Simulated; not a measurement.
# B3N6MgSr4, revPBE: a self-consistent calculation at fixed positions

Program: an electronic-structure code (development build), plane waves with its own PAW datasets. The cell is a known structure type with other elements put in, then strained and with its atoms displaced. It was generated, and needn't be a real material.

## Input

Lengths are in Å, energies in eV and positions fractional. Keys for the starting density, mixing and convergence are left out.

```yaml
crystal:
  lattice:
    - [-3.791927, 3.784146, 3.761783]
    - [3.808327, -3.794603, 3.78864]
    - [3.771204, 3.77388, -3.77224]
  atoms:
    - { symbol: B, position: [0.96779, 0.46939, 0.462446] }
    - { symbol: B, position: [0.49349, 0.013019, 0.499139] }
    - { symbol: B, position: [0.50343, 0.508344, 0.017139] }
    - { symbol: "N", position: [0.038676, 0.359317, 0.343609] }
    - { symbol: "N", position: [0.303252, 0.99328, 0.305513] }
    - { symbol: "N", position: [0.012626, 0.684577, 0.682699] }
    - { symbol: "N", position: [0.664675, 0.005564, 0.667095] }
    - { symbol: "N", position: [0.304569, 0.320968, 0.004073] }
    - { symbol: "N", position: [0.695835, 0.689475, 0.019452] }
    - { symbol: Mg, position: [0.033728, 0.023242, 0.013465] }
    - { symbol: Sr, position: [0.517525, 0.499003, 0.500865] }
    - { symbol: Sr, position: [0.520445, 0.992249, 0.998764] }
    - { symbol: Sr, position: [0.986776, 0.991619, 0.501675] }
    - { symbol: Sr, position: [0.017315, 0.496152, 0.994363] }
kpoints:
  mp_grid: { grid: [4, 4, 4], shift: [0.0, 0.5, 0.5] }
magnetization:
  spin_polarized: false
scf:
  occupations: { method: fermi_dirac, width: 0.0141 }
  lower_state_search: "off"
hamiltonian:
  pseudopotentials: { kind: paw }
  xc: revpbe
basis:
  ecutwfc: 420
```

## Result

- Free energy: -18914.4392 eV per cell, -1351.0314 eV per atom (its zero depends on the PAW datasets)
- Energy extrapolated to zero smearing: -18914.4377 eV per cell
- Valence electrons: 89
- k-points at the start of the run: 32
- Spin: not polarised

Electrons near each atom are the smooth valence density's integral over a sphere (radii in Å: B 1.15, N 1.02, Mg 1.40, Sr 1.40). The spheres may overlap, only waves up to 11 Å⁻¹ are summed, and the values aren't ionic charges.

| Atom | Electrons |
|---|---|
| B 1 | 4.52 |
| B 2 | 4.39 |
| B 3 | 3.95 |
| N 4 | 5.27 |
| N 5 | 5.06 |
| N 6 | 4.92 |
| N 7 | 5.12 |
| N 8 | 5.05 |
| N 9 | 5.00 |
| Mg 10 | 8.95 |
| Sr 11 | 8.10 |
| Sr 12 | 8.09 |
| Sr 13 | 8.10 |
| Sr 14 | 8.12 |

Long-wave Fourier components of the smooth valence density, as its integral over the cell times exp(-iG·r), in electrons:

| h k l | d, Å | Re | Im |
|---|---|---|---|
| 1 -1 0 | 5.367 | 7.22 | 0.74 |
| 0 1 0 | 5.361 | 6.97 | -0.40 |
| 0 1 -1 | 5.349 | 7.40 | -0.87 |
| 1 0 -1 | 5.338 | 8.20 | -2.57 |
| 0 0 1 | 5.337 | 7.14 | -1.74 |
| 1 0 0 | 5.334 | 8.36 | -1.67 |
| 1 -1 -1 | 3.790 | 1.20 | 3.37 |
| 1 -1 1 | 3.779 | 0.58 | -0.62 |
| 1 1 -1 | 3.775 | -0.44 | -2.72 |
| 1 -2 0 | 3.102 | -4.90 | -0.28 |
| 1 -2 1 | 3.097 | -5.68 | -0.65 |
| 0 2 -1 | 3.095 | -6.60 | -0.63 |
| 2 -1 -1 | 3.091 | -4.62 | -3.73 |
| 0 1 1 | 3.088 | -3.46 | -0.11 |

This state isn't known to be the ground state.
